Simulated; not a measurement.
# Sn7InLa4Ni8, r2SCAN: a self-consistent calculation at fixed positions

Program: an electronic-structure code (development build), plane waves with its own PAW datasets. The cell is a crystal's, with a point defect. It was generated, and needn't be a real material.

## Input

Lengths are in Å, energies in eV and positions fractional. Keys for the starting density, mixing and convergence are left out.

```yaml
crystal:
  lattice:
    - [2.329865, 6.892691, 5.122349]
    - [6.966798, -2.400209, 5.267138]
    - [2.275922, 2.384637, -5.21309]
  atoms:
    - { symbol: Sn, position: [0.204492, 0.079489, 0.534736] }
    - { symbol: Sn, position: [0.184344, 0.582006, 0.04177] }
    - { symbol: In, position: [0.695825, 0.341046, 0.303219] }
    - { symbol: Sn, position: [0.694, 0.858379, 0.769134] }
    - { symbol: Sn, position: [0.314148, 0.150787, 0.209842] }
    - { symbol: Sn, position: [0.324192, 0.652634, 0.709135] }
    - { symbol: Sn, position: [0.827912, 0.405944, 0.978374] }
    - { symbol: Sn, position: [0.803679, 0.906406, 0.468974] }
    - { symbol: La, position: [0.99966, 0.999135, 0.014214] }
    - { symbol: La, position: [0.00909, 0.506138, 0.512575] }
    - { symbol: La, position: [0.513837, 0.248578, 0.769405] }
    - { symbol: La, position: [0.517272, 0.730237, 0.262685] }
    - { symbol: Ni, position: [0.378645, 0.448046, 0.325343] }
    - { symbol: Ni, position: [0.369871, 0.93816, 0.795142] }
    - { symbol: Ni, position: [0.871306, 0.174409, 0.560228] }
    - { symbol: Ni, position: [0.856534, 0.698476, 0.064815] }
    - { symbol: Ni, position: [0.140002, 0.309362, 0.933986] }
    - { symbol: Ni, position: [0.103218, 0.843502, 0.437741] }
    - { symbol: Ni, position: [0.637048, 0.044762, 0.175602] }
    - { symbol: Ni, position: [0.617631, 0.549511, 0.675825] }
kpoints:
  mp_grid: { grid: [2, 3, 3], shift: [0.0, 0.5, 0.5] }
magnetization:
  spin_polarized: false
scf:
  occupations: { method: fermi_dirac }
  lower_state_search: "off"
hamiltonian:
  pseudopotentials: { kind: paw }
  xc: r2scan
basis:
  ecutwfc: 500
```

## Result

- Free energy: -119710.1804 eV per cell, -5985.5090 eV per atom (its zero depends on the PAW datasets)
- Energy extrapolated to zero smearing: -119709.9262 eV per cell
- Valence electrons: 299
- k-points at the start of the run: 10
- Spin: not polarised

Electrons near each atom are the smooth valence density's integral over a sphere (radii in Å: Sn 1.40, In 1.40, La 1.40, Ni 1.38). The spheres may overlap, only waves up to 11 Å⁻¹ are summed, and the values aren't ionic charges.

| Atom | Electrons |
|---|---|
| Sn 1 | 12.50 |
| Sn 2 | 12.39 |
| In 3 | 11.71 |
| Sn 4 | 12.58 |
| Sn 5 | 12.40 |
| Sn 6 | 12.44 |
| Sn 7 | 12.39 |
| Sn 8 | 12.69 |
| La 9 | 8.08 |
| La 10 | 8.07 |
| La 11 | 8.08 |
| La 12 | 8.09 |
| Ni 13 | 17.51 |
| Ni 14 | 17.54 |
| Ni 15 | 17.45 |
| Ni 16 | 17.48 |
| Ni 17 | 17.55 |
| Ni 18 | 17.51 |
| Ni 19 | 17.49 |
| Ni 20 | 17.50 |

Long-wave Fourier components of the smooth valence density, as its integral over the cell times exp(-iG·r), in electrons:

| h k l | d, Å | Re | Im |
|---|---|---|---|
| 1 0 0 | 8.396 | -1.01 | 3.23 |
| 0 1 0 | 8.159 | 6.25 | 1.31 |
| 1 1 0 | 7.094 | 0.78 | 2.34 |
| 0 0 1 | 5.863 | -5.16 | 1.11 |
| 0 1 -1 | 5.621 | -5.29 | -3.78 |
| 1 1 -1 | 5.196 | -102 | 1.72 |
| 1 -1 0 | 5.093 | 10.5 | 3.89 |
| 1 0 1 | 4.838 | 6.34 | -4.47 |
| 1 0 -1 | 4.777 | -1.10 | 3.07 |
| 2 1 0 | 4.340 | -7.59 | 3.20 |
| 1 -1 1 | 4.279 | -30.2 | -2.10 |
| 1 2 0 | 4.241 | -33.3 | -0.03 |
| 0 1 1 | 4.204 | -28.7 | -2.26 |
| 2 0 0 | 4.198 | -38.1 | 2.37 |

This state isn't known to be the ground state.
